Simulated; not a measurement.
# OH2, PBE: a self-consistent calculation at fixed positions

Program: an electronic-structure code (development build), plane waves with its own PAW datasets. The system is an isolated atom, molecule or cluster in a periodic box.

## Input

Lengths are in Å, energies in eV and positions fractional. Keys for the starting density, mixing and convergence are left out.

```yaml
crystal:
  lattice:
    - [8.791013, 0.0, 0.0]
    - [0.0, 9.771357, 0.0]
    - [0.0, 0.0, 8.646432]
  atoms:
    - { symbol: O, position: [0.530234057, 0.49404538, 0.477621161] }
    - { symbol: H, position: [0.469765943, 0.577364872, 0.484541131] }
    - { symbol: H, position: [0.471228869, 0.422635128, 0.522378839] }
kpoints:
  mp_grid: { grid: [1, 1, 1], shift: [0.0, 0.0, 0.0] }
magnetization:
  spin_polarized: false
scf:
  occupations: { method: fermi_dirac, width: 0.0153 }
  lower_state_search: "off"
hamiltonian:
  pseudopotentials: { kind: paw }
  xc: pbe
basis:
  ecutwfc: 420
```

## Result

- Free energy: -599.2122 eV per cell, -199.7374 eV per atom (its zero depends on the PAW datasets)
- Energy extrapolated to zero smearing: -599.2122 eV per cell
- Valence electrons: 8
- k-points at the start of the run: 1
- Spin: not polarised

Electrons near each atom are the smooth valence density's integral over a sphere (radii in Å: O 0.95, H 0.66). The spheres may overlap, only waves up to 11 Å⁻¹ are summed, and the values aren't ionic charges.

| Atom | Electrons |
|---|---|
| O 1 | 5.96 |
| H 2 | 1.03 |
| H 3 | 1.09 |

Long-wave Fourier components of the smooth valence density, as its integral over the cell times exp(-iG·r), in electrons:

| h k l | d, Å | Re | Im |
|---|---|---|---|
| 0 1 0 | 9.771 | -7.58 | -0.24 |
| 1 0 0 | 8.791 | -7.49 | 0.96 |
| 0 0 1 | 8.646 | -7.52 | -0.86 |
| 1 1 0 | 6.535 | 7.14 | -0.72 |
| 1 -1 0 | 6.535 | 7.06 | -1.17 |
| 0 1 1 | 6.475 | 7.15 | 1.05 |
| 0 1 -1 | 6.475 | 7.12 | -0.61 |
| 1 0 1 | 6.164 | 7.20 | -0.10 |
| 1 0 -1 | 6.164 | 6.91 | -1.70 |
| 1 1 1 | 5.214 | -6.89 | -0.11 |
| 1 1 -1 | 5.214 | -6.58 | 1.48 |
| 1 -1 1 | 5.214 | -6.78 | 0.34 |
| 1 -1 -1 | 5.214 | -6.53 | 1.86 |
| 0 2 0 | 4.886 | 6.47 | 0.43 |

This state isn't known to be the ground state.
